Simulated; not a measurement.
# Hf, a composed functional: a self-consistent calculation at fixed positions

Program: an electronic-structure code (development build), plane waves with its own PAW datasets. The cell matches entry 1534929 of the Crystallography Open Database, at 1.004 times its volume per atom.

## Input

Lengths are in Å, energies in eV and positions fractional. Keys for the starting density, mixing and convergence are left out.

```yaml
crystal:
  lattice:
    - [0.0, 2.223296, 2.223296]
    - [2.223296, 0.0, 2.223296]
    - [2.223296, 2.223296, 0.0]
  atoms:
    - { symbol: Hf, position: [0.0, 0.0, 0.0] }
kpoints:
  mp_grid: { grid: [7, 7, 7], shift: [0.0, 0.0, 0.0] }
magnetization:
  spin_polarized: false
scf:
  occupations: { method: fermi_dirac }
  lower_state_search: "off"
hamiltonian:
  pseudopotentials: { kind: paw }
  xc:
    exchange: { pbe: { weight: 1.0, kappa: 1.183, mu: 0.1874 } }
    correlation: { pbe: { weight: 1.0, beta: 0.0736 } }
basis:
  ecutwfc: 420
```

## Result

- Free energy: -15678.3611 eV per cell, -15678.3611 eV per atom (its zero depends on the PAW datasets)
- Energy extrapolated to zero smearing: -15678.3354 eV per cell
- Valence electrons: 26
- k-points at the start of the run: 20
- Spin: not polarised

Electrons near each atom are the smooth valence density's integral over a sphere (radii in Å: Hf 1.40). The spheres may overlap, only waves up to 11 Å⁻¹ are summed, and the values aren't ionic charges.

| Atom | Electrons |
|---|---|
| Hf 1 | 24.03 |

Long-wave Fourier components of the smooth valence density, as its integral over the cell times exp(-iG·r), in electrons:

| h k l | d, Å | Re | Im |
|---|---|---|---|
| 0 1 0 | 2.567 | 15.5 | 0.00 |
| 1 0 0 | 2.567 | 15.5 | 0.00 |
| 1 1 1 | 2.567 | 15.5 | 0.00 |
| 0 0 1 | 2.567 | 15.5 | 0.00 |
| 0 1 1 | 2.223 | 13.6 | 0.00 |
| 1 0 1 | 2.223 | 13.6 | 0.00 |
| 1 1 0 | 2.223 | 13.6 | 0.00 |
| 1 2 1 | 1.572 | 8.62 | 0.00 |
| 1 -1 0 | 1.572 | 8.62 | 0.00 |
| 2 1 1 | 1.572 | 8.62 | 0.00 |
| 0 1 -1 | 1.572 | 8.62 | 0.00 |
| 1 0 -1 | 1.572 | 8.62 | 0.00 |
| 1 1 2 | 1.572 | 8.62 | 0.00 |
| 0 2 1 | 1.341 | 6.09 | 0.00 |

This state isn't known to be the ground state.
